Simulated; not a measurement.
# K2TiF6, a composed functional: a self-consistent calculation at fixed positions

Program: an electronic-structure code (development build), plane waves with its own PAW datasets. The cell is disordered. It was generated, and needn't be a real material.

## Input

Lengths are in Å, energies in eV and positions fractional. Keys for the starting density, mixing and convergence are left out.

```yaml
crystal:
  lattice:
    - [5.953648, 1.2227, 0.155722]
    - [0.018443, 4.653777, 0.111276]
    - [-0.117682, -0.172271, 4.828121]
  atoms:
    - { symbol: K, position: [0.517669, 0.343284, 0.586404] }
    - { symbol: K, position: [0.672072, 0.803245, 0.085653] }
    - { symbol: Ti, position: [0.148793, 0.913471, 0.771717] }
    - { symbol: F, position: [0.97569, 0.39127, 0.289746] }
    - { symbol: F, position: [0.922266, 0.072058, 0.38489] }
    - { symbol: F, position: [0.377938, 0.421347, 0.087398] }
    - { symbol: F, position: [0.984717, 0.389552, 0.665385] }
    - { symbol: F, position: [0.86816, 0.721872, 0.560589] }
    - { symbol: F, position: [0.085694, 0.783706, 0.219652] }
kpoints:
  mp_grid: { grid: [3, 4, 4], shift: [0.5, 0.0, 0.5] }
magnetization:
  spin_polarized: false
scf:
  occupations: { method: gaussian, width: 0.1516 }
  lower_state_search: "off"
hamiltonian:
  pseudopotentials: { kind: paw }
  xc: { exchange: r2scan, correlation: pbe }
basis:
  ecutwfc: 500
```

## Result

- Free energy: -10437.9665 eV per cell, -1159.7741 eV per atom (its zero depends on the PAW datasets)
- Energy extrapolated to zero smearing: -10437.9416 eV per cell
- Valence electrons: 72
- k-points at the start of the run: 24
- Spin: not polarised

Electrons near each atom are the smooth valence density's integral over a sphere (radii in Å: K 1.40, Ti 1.40, F 0.96). The spheres may overlap, only waves up to 11 Å⁻¹ are summed, and the values aren't ionic charges.

| Atom | Electrons |
|---|---|
| K 1 | 7.87 |
| K 2 | 7.88 |
| Ti 3 | 10.28 |
| F 4 | 6.64 |
| F 5 | 6.69 |
| F 6 | 6.71 |
| F 7 | 6.75 |
| F 8 | 6.74 |
| F 9 | 6.72 |

Long-wave Fourier components of the smooth valence density, as its integral over the cell times exp(-iG·r), in electrons:

| h k l | d, Å | Re | Im |
|---|---|---|---|
| 1 0 0 | 5.950 | 19.4 | 0.87 |
| 0 0 1 | 4.832 | -7.37 | -2.95 |
| 0 1 0 | 4.556 | -3.37 | 4.03 |
| 1 1 0 | 4.040 | 4.32 | 5.64 |
| 1 0 -1 | 3.757 | -15.7 | -5.82 |
| 1 0 1 | 3.745 | -7.28 | -9.93 |
| 0 1 -1 | 3.333 | 0.09 | 4.55 |
| 1 -1 0 | 3.304 | 7.91 | -6.06 |
| 0 1 1 | 3.297 | 2.18 | 9.32 |
| 1 1 -1 | 3.118 | -6.77 | -0.26 |
| 1 1 1 | 3.082 | 4.73 | 2.35 |
| 2 0 0 | 2.975 | 15.9 | 1.32 |
| 2 1 0 | 2.764 | 1.62 | -23.9 |
| 1 -1 1 | 2.736 | 13.6 | 3.23 |

This state isn't known to be the ground state.
